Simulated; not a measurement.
# O4Tl2, PBEsol: a self-consistent calculation at fixed positions

Program: an electronic-structure code (development build), plane waves with its own PAW datasets. The cell is a known structure type with other elements put in, at an estimated volume. It was generated, and needn't be a real material.

## Input

Lengths are in Å, energies in eV and positions fractional. Keys for the starting density, mixing and convergence are left out.

```yaml
crystal:
  lattice:
    - [2.135446, 3.6987, 0.0]
    - [-2.135446, 3.6987, 0.0]
    - [0.0, 0.0, 5.35936]
  atoms:
    - { symbol: O, position: [0.0, 0.0, 0.0] }
    - { symbol: O, position: [0.0, 0.0, 0.5] }
    - { symbol: O, position: [0.3333, 0.3334, 0.75] }
    - { symbol: O, position: [0.6666, 0.6667, 0.25] }
    - { symbol: Tl, position: [0.3333, 0.3334, 0.25] }
    - { symbol: Tl, position: [0.6666, 0.6667, 0.75] }
kpoints:
  mp_grid: { grid: [5, 5, 4], shift: [0.0, 0.0, 0.5] }
magnetization:
  spin_polarized: false
scf:
  occupations: { method: fermi_dirac, width: 0.0101 }
  lower_state_search: "off"
hamiltonian:
  pseudopotentials: { kind: paw }
  xc: pbesol
basis:
  ecutwfc: 420
```

## Result

- Free energy: -24822.6098 eV per cell, -4137.1016 eV per atom (its zero depends on the PAW datasets)
- Energy extrapolated to zero smearing: -24822.6061 eV per cell
- Valence electrons: 50
- k-points at the start of the run: 18
- Spin: not polarised

Electrons near each atom are the smooth valence density's integral over a sphere (radii in Å: O 0.95, Tl 1.40). The spheres may overlap, only waves up to 11 Å⁻¹ are summed, and the values aren't ionic charges.

| Atom | Electrons |
|---|---|
| O 1 | 5.26 |
| O 2 | 5.26 |
| O 3 | 5.36 |
| O 4 | 5.36 |
| Tl 5 | 10.94 |
| Tl 6 | 10.94 |

Long-wave Fourier components of the smooth valence density, as its integral over the cell times exp(-iG·r), in electrons:

| h k l | d, Å | Re | Im |
|---|---|---|---|
| 0 1 0 | 3.699 | -3.36 | 0.00 |
| 1 0 0 | 3.699 | -3.36 | 0.00 |
| 1 1 0 | 3.699 | -3.36 | 0.00 |
| 0 1 1 | 3.044 | -4.36 | 0.00 |
| 0 1 -1 | 3.044 | 4.36 | 0.00 |
| 1 0 1 | 3.044 | -4.36 | 0.00 |
| 1 0 -1 | 3.044 | 4.36 | 0.00 |
| 1 1 1 | 3.044 | 4.36 | 0.00 |
| 1 1 -1 | 3.044 | -4.36 | 0.00 |
| 0 0 2 | 2.680 | -12.1 | 0.00 |
| 0 1 2 | 2.170 | 14.2 | 0.00 |
| 0 1 -2 | 2.170 | 14.2 | 0.00 |
| 1 0 2 | 2.170 | 14.2 | 0.00 |
| 1 0 -2 | 2.170 | 14.2 | 0.00 |

This state isn't known to be the ground state.
